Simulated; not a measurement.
# NBiCa3, r2SCAN: a self-consistent calculation at fixed positions

Program: an electronic-structure code (development build), plane waves with its own PAW datasets. The cell is a known structure type with other elements put in, at an estimated volume, with no exact symmetry. It was generated, and needn't be a real material.

## Input

Lengths are in Å, energies in eV and positions fractional. Keys for the starting density, mixing and convergence are left out.

```yaml
crystal:
  lattice:
    - [4.80749653, -0.00885642, 0.00170569]
    - [-0.00885642, 4.80051228, 0.00569825]
    - [0.00170569, 0.00569825, 4.81198754]
  atoms:
    - { symbol: "N", position: [0.506278, 0.506281, 0.494875] }
    - { symbol: Bi, position: [0.990861, 0.998773, 0.987286] }
    - { symbol: Ca, position: [0.981198, 0.495653, 0.497402] }
    - { symbol: Ca, position: [0.497432, 0.004222, 0.493934] }
    - { symbol: Ca, position: [0.512479, 0.483297, 0.955775] }
kpoints:
  mp_grid: { grid: [4, 4, 4], shift: [0.5, 0.0, 0.5] }
magnetization:
  spin_polarized: false
scf:
  occupations: { method: fermi_dirac, width: 0.0222 }
  lower_state_search: "off"
hamiltonian:
  pseudopotentials: { kind: paw }
  xc: r2scan
basis:
  ecutwfc: 500
```

## Result

- Free energy: -18266.6941 eV per cell, -3653.3388 eV per atom (its zero depends on the PAW datasets)
- Energy extrapolated to zero smearing: -18266.6941 eV per cell
- Valence electrons: 50
- k-points at the start of the run: 32
- Spin: not polarised

Electrons near each atom are the smooth valence density's integral over a sphere (radii in Å: N 1.02, Bi 1.40, Ca 1.40). The spheres may overlap, only waves up to 11 Å⁻¹ are summed, and the values aren't ionic charges.

| Atom | Electrons |
|---|---|
| N 1 | 4.84 |
| Bi 2 | 13.08 |
| Ca 3 | 8.59 |
| Ca 4 | 8.57 |
| Ca 5 | 8.62 |

Long-wave Fourier components of the smooth valence density, as the integral over the cell of the density times exp(-iG·r), in electrons:

| h k l | d, Å | Re | Im |
|---|---|---|---|
| 0 0 1 | 4.812 | -0.99 | 2.46 |
| 1 0 0 | 4.808 | -0.73 | 2.23 |
| 0 1 0 | 4.801 | -0.64 | -0.93 |
| 1 -1 0 | 3.403 | 6.81 | -1.50 |
| 0 1 1 | 3.402 | 7.29 | -1.35 |
| 1 0 1 | 3.402 | 6.95 | -0.51 |
| 1 0 -1 | 3.400 | 7.27 | 0.90 |
| 0 1 -1 | 3.394 | 6.93 | 0.59 |
| 1 1 0 | 3.391 | 6.90 | -0.40 |
| 1 -1 -1 | 2.780 | 19.1 | -2.04 |
| 1 -1 1 | 2.777 | 19.5 | 2.31 |
| 1 1 1 | 2.775 | 19.3 | 3.77 |
| 1 1 -1 | 2.769 | 19.4 | -0.62 |
| 0 0 2 | 2.406 | 21.6 | 3.93 |

This state isn't known to be the ground state.
